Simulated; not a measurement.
# Cu4Si2Zr3, LDA: a self-consistent calculation at fixed positions

Program: an electronic-structure code (development build), plane waves with its own PAW datasets. The cell is strained, with displaced atoms. It was generated, and needn't be a real material.

## Input

Lengths are in Å, energies in eV and positions fractional. Keys for the starting density, mixing and convergence are left out.

```yaml
crystal:
  lattice:
    - [3.283267, 5.63829, -0.013201]
    - [-3.190121, 5.584512, 0.026901]
    - [-0.025048, 0.00494, 4.063378]
  atoms:
    - { symbol: Cu, position: [0.998184, 0.998199, 0.508866] }
    - { symbol: Cu, position: [0.24299, 0.759627, 0.989351] }
    - { symbol: Cu, position: [0.74514, 0.002467, 0.990604] }
    - { symbol: Cu, position: [0.998119, 0.251104, 0.002016] }
    - { symbol: Si, position: [0.338758, 0.328602, 0.005716] }
    - { symbol: Si, position: [0.682076, 0.660795, 0.98139] }
    - { symbol: Zr, position: [0.581586, 0.421551, 0.503638] }
    - { symbol: Zr, position: [0.426229, 0.996534, 0.508261] }
    - { symbol: Zr, position: [0.999397, 0.585524, 0.495324] }
kpoints:
  mp_grid: { grid: [3, 3, 5], shift: [0.0, 0.5, 0.0] }
magnetization:
  spin_polarized: false
scf:
  occupations: { method: gaussian, width: 0.1735 }
  lower_state_search: "off"
hamiltonian:
  pseudopotentials: { kind: paw }
  xc: lda
basis:
  ecutwfc: 420
```

## Result

- Free energy: -39676.9302 eV per cell, -4408.5478 eV per atom (its zero depends on the PAW datasets)
- Energy extrapolated to zero smearing: -39676.9037 eV per cell
- Valence electrons: 120
- k-points at the start of the run: 23
- Spin: not polarised

Electrons near each atom are the smooth valence density's integral over a sphere (radii in Å: Cu 1.40, Si 1.40, Zr 1.40). The spheres may overlap, only waves up to 11 Å⁻¹ are summed, and the values aren't ionic charges.

| Atom | Electrons |
|---|---|
| Cu 1 | 18.76 |
| Cu 2 | 18.65 |
| Cu 3 | 18.74 |
| Cu 4 | 18.69 |
| Si 5 | 3.60 |
| Si 6 | 3.64 |
| Zr 7 | 10.02 |
| Zr 8 | 10.03 |
| Zr 9 | 10.05 |

Long-wave Fourier components of the smooth valence density, as its integral over the cell times exp(-iG·r), in electrons:

| h k l | d, Å | Re | Im |
|---|---|---|---|
| 1 0 0 | 5.647 | 25.2 | 1.05 |
| 1 1 0 | 5.611 | 24.7 | 0.42 |
| 0 1 0 | 5.567 | 26.0 | 0.38 |
| 0 0 1 | 4.063 | 12.9 | 3.30 |
| 1 0 -1 | 3.313 | 3.94 | -0.20 |
| 0 1 1 | 3.301 | 3.00 | 1.19 |
| 1 1 1 | 3.295 | 2.61 | 1.07 |
| 1 1 -1 | 3.287 | 3.88 | -2.51 |
| 1 0 1 | 3.283 | 3.88 | -0.23 |
| 0 1 -1 | 3.263 | 5.46 | -3.02 |
| 2 1 0 | 3.262 | -3.93 | -18.9 |
| 1 -1 0 | 3.236 | -6.06 | 16.9 |
| 1 2 0 | 3.216 | -4.34 | 19.0 |
| 2 0 0 | 2.824 | 10.6 | -1.57 |

This state isn't known to be the ground state.
